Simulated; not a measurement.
# Fe3Cl6Sc2Ga6, PBE: a self-consistent calculation at fixed positions

Program: an electronic-structure code (development build), plane waves with its own PAW datasets. The cell is a stack of two films. It was generated, and needn't be a real material.

## Input

Lengths are in Å, energies in eV and positions fractional. Keys for the starting density, mixing and convergence are left out.

```yaml
crystal:
  lattice:
    - [3.787612, 0.039681, 0.044436]
    - [-0.05166, -4.936925, -0.05577]
    - [0.208956, 0.201446, 17.789578]
  atoms:
    - { symbol: Fe, position: [0.555081, 0.138501, 0.034858] }
    - { symbol: Fe, position: [0.066514, 0.190707, 0.220332] }
    - { symbol: Fe, position: [0.515482, 0.160487, 0.408913] }
    - { symbol: Cl, position: [0.576335, 0.403522, 0.155157] }
    - { symbol: Cl, position: [0.04424, 0.406959, 0.350738] }
    - { symbol: Cl, position: [0.491029, 0.417517, 0.524265] }
    - { symbol: Cl, position: [0.049713, 0.899035, 0.102417] }
    - { symbol: Cl, position: [0.541452, 0.890849, 0.279986] }
    - { symbol: Cl, position: [0.060856, 0.945203, 0.475034] }
    - { symbol: Sc, position: [0.025597, 0.220873, 0.741729] }
    - { symbol: Sc, position: [0.019333, 0.203051, 0.939244] }
    - { symbol: Ga, position: [0.996493, 0.70562, 0.637855] }
    - { symbol: Ga, position: [0.996767, 0.721118, 0.834151] }
    - { symbol: Ga, position: [0.545742, 0.728719, 0.743808] }
    - { symbol: Ga, position: [0.541365, 0.722235, 0.949287] }
    - { symbol: Ga, position: [0.533739, 0.213183, 0.639605] }
    - { symbol: Ga, position: [0.548264, 0.208306, 0.8452] }
kpoints:
  mp_grid: { grid: [5, 4, 1], shift: [0.0, 0.0, 0.0] }
magnetization:
  spin_polarized: false
scf:
  occupations: { method: fermi_dirac }
  lower_state_search: "off"
hamiltonian:
  pseudopotentials: { kind: paw }
  xc: pbe
basis:
  ecutwfc: 420
```

## Result

- Free energy: -46889.7775 eV per cell, -2758.2222 eV per atom (its zero depends on the PAW datasets)
- Energy extrapolated to zero smearing: -46889.5307 eV per cell
- Valence electrons: 190
- k-points at the start of the run: 11
- Spin: not polarised

Electrons near each atom are the smooth valence density's integral over a sphere (radii in Å: Fe 1.40, Cl 1.28, Sc 1.40, Ga 1.40). The spheres may overlap, only waves up to 11 Å⁻¹ are summed, and the values aren't ionic charges.

| Atom | Electrons |
|---|---|
| Fe 1 | 15.47 |
| Fe 2 | 15.15 |
| Fe 3 | 15.28 |
| Cl 4 | 6.18 |
| Cl 5 | 6.16 |
| Cl 6 | 6.24 |
| Cl 7 | 6.16 |
| Cl 8 | 6.13 |
| Cl 9 | 6.19 |
| Sc 10 | 9.80 |
| Sc 11 | 9.83 |
| Ga 12 | 11.81 |
| Ga 13 | 12.19 |
| Ga 14 | 12.22 |
| Ga 15 | 11.92 |
| Ga 16 | 12.05 |
| Ga 17 | 12.28 |

Long-wave Fourier components of the smooth valence density, as its integral over the cell times exp(-iG·r), in electrons:

| h k l | d, Å | Re | Im |
|---|---|---|---|
| 0 0 1 | 17.783 | 13.8 | 23.3 |
| 0 0 2 | 8.891 | -10.2 | 8.62 |
| 0 0 3 | 5.928 | 6.68 | -3.08 |
| 0 1 0 | 4.935 | 22.5 | -30.3 |
| 0 1 -1 | 4.783 | 30.6 | 13.0 |
| 0 1 1 | 4.728 | -15.8 | -8.98 |
| 0 0 4 | 4.446 | -1.77 | 16.0 |
| 0 1 -2 | 4.356 | 5.77 | -7.48 |
| 0 1 2 | 4.275 | 8.29 | -1.19 |
| 0 1 -3 | 3.835 | 7.53 | 9.54 |
| 1 0 0 | 3.786 | -17.0 | 8.05 |
| 0 1 3 | 3.752 | 1.25 | -8.54 |
| 1 0 1 | 3.721 | -11.6 | 3.12 |
| 1 0 -1 | 3.686 | 6.92 | 10.1 |

This state isn't known to be the ground state.
